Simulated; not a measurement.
# Se2P2Yb, a composed functional: a self-consistent calculation at fixed positions

Program: an electronic-structure code (development build), plane waves with its own PAW datasets. The cell is a known structure type with other elements put in, then strained and with its atoms displaced. It was generated, and needn't be a real material.

## Input

Lengths are in Å, energies in eV and positions fractional. Keys for the starting density, mixing and convergence are left out.

```yaml
crystal:
  lattice:
    - [2.162213, 3.711577, 0.064351]
    - [-2.06375, 3.654729, 0.014439]
    - [0.08342, 0.07603, 7.128158]
  atoms:
    - { symbol: Se, position: [0.358841, 0.314032, 0.640853] }
    - { symbol: Se, position: [0.692237, 0.691129, 0.360244] }
    - { symbol: P, position: [0.331875, 0.338637, 0.267145] }
    - { symbol: P, position: [0.65077, 0.661175, 0.738968] }
    - { symbol: Yb, position: [0.995361, 0.983426, 0.988349] }
kpoints:
  mp_grid: { grid: [5, 5, 3], shift: [0.5, 0.5, 0.5] }
magnetization:
  spin_polarized: false
scf:
  occupations: { method: cold, width: 0.018 }
  lower_state_search: "off"
hamiltonian:
  pseudopotentials: { kind: paw }
  xc: { exchange: pbe, correlation: lda }
basis:
  ecutwfc: 420
```

## Result

- Free energy: -26432.7216 eV per cell, -5286.5443 eV per atom (its zero depends on the PAW datasets)
- Energy extrapolated to zero smearing: -26432.7216 eV per cell
- Valence electrons: 66
- k-points at the start of the run: 38
- Spin: not polarised

Electrons near each atom are the smooth valence density's integral over a sphere (radii in Å: Se 1.40, P 1.39, Yb 1.40). The spheres may overlap, only waves up to 11 Å⁻¹ are summed, and the values aren't ionic charges.

| Atom | Electrons |
|---|---|
| Se 1 | 15.04 |
| Se 2 | 15.05 |
| P 3 | 4.48 |
| P 4 | 4.51 |
| Yb 5 | 21.99 |

Long-wave Fourier components of the smooth valence density, as its integral over the cell times exp(-iG·r), in electrons:

| h k l | d, Å | Re | Im |
|---|---|---|---|
| 0 0 1 | 7.125 | 2.47 | 1.68 |
| 1 0 0 | 3.706 | 3.44 | 2.35 |
| 1 1 0 | 3.682 | 1.14 | 4.93 |
| 0 1 0 | 3.623 | 6.23 | 2.06 |
| 0 0 2 | 3.563 | 8.45 | 2.88 |
| 1 0 1 | 3.330 | 36.3 | -2.12 |
| 1 1 1 | 3.299 | 16.0 | 4.60 |
| 1 0 -1 | 3.248 | 12.9 | 0.74 |
| 1 1 -1 | 3.243 | 36.0 | -3.21 |
| 0 1 -1 | 3.242 | 10.0 | 0.75 |
| 0 1 1 | 3.217 | 35.2 | 2.66 |
| 1 0 2 | 2.609 | 1.85 | 5.16 |
| 1 1 2 | 2.587 | 32.3 | 1.02 |
| 0 1 -2 | 2.552 | 34.8 | -0.79 |

This state isn't known to be the ground state.
